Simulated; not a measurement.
# ScAs, BLYP: a self-consistent calculation at fixed positions

Program: an electronic-structure code (development build), plane waves with its own PAW datasets. The cell is a known structure type with other elements put in, at an estimated volume. It was generated, and needn't be a real material.

## Input

Lengths are in Å, energies in eV and positions fractional. Keys for the starting density, mixing and convergence are left out.

```yaml
crystal:
  lattice:
    - [0.0, 2.785395, 2.785395]
    - [2.785395, 0.0, 2.785395]
    - [2.785395, 2.785395, 0.0]
  atoms:
    - { symbol: Sc, position: [0.0, 0.0, 0.0] }
    - { symbol: As, position: [0.5, 0.5, 0.5] }
kpoints:
  mp_grid: { grid: [6, 6, 6], shift: [0.0, 0.0, 0.0] }
magnetization:
  spin_polarized: false
scf:
  occupations: { method: fermi_dirac }
  lower_state_search: "off"
hamiltonian:
  pseudopotentials: { kind: paw }
  xc: blyp
basis:
  ecutwfc: 420
```

## Result

- Free energy: -7011.3441 eV per cell, -3505.6720 eV per atom (its zero depends on the PAW datasets)
- Energy extrapolated to zero smearing: -7011.3391 eV per cell
- Valence electrons: 26
- k-points at the start of the run: 16
- Spin: not polarised

Electrons near each atom are the smooth valence density's integral over a sphere (radii in Å: Sc 1.40, As 1.40). The spheres may overlap, only waves up to 11 Å⁻¹ are summed, and the values aren't ionic charges.

| Atom | Electrons |
|---|---|
| Sc 1 | 9.49 |
| As 2 | 14.26 |

Long-wave Fourier components of the smooth valence density, as its integral over the cell times exp(-iG·r), in electrons:

| h k l | d, Å | Re | Im |
|---|---|---|---|
| 0 0 1 | 3.216 | -3.96 | 0.00 |
| 0 1 0 | 3.216 | -3.96 | 0.00 |
| 1 0 0 | 3.216 | -3.96 | 0.00 |
| 1 1 1 | 3.216 | -3.96 | 0.00 |
| 0 1 1 | 2.785 | 15.5 | 0.00 |
| 1 0 1 | 2.785 | 15.5 | 0.00 |
| 1 1 0 | 2.785 | 15.5 | 0.00 |
| 0 1 -1 | 1.970 | 11.0 | 0.00 |
| 1 0 -1 | 1.970 | 11.0 | 0.00 |
| 1 1 2 | 1.970 | 11.0 | 0.00 |
| 1 -1 0 | 1.970 | 11.0 | 0.00 |
| 1 2 1 | 1.970 | 11.0 | 0.00 |
| 2 1 1 | 1.970 | 11.0 | 0.00 |
| 0 1 2 | 1.680 | -2.73 | 0.00 |

This state isn't known to be the ground state.
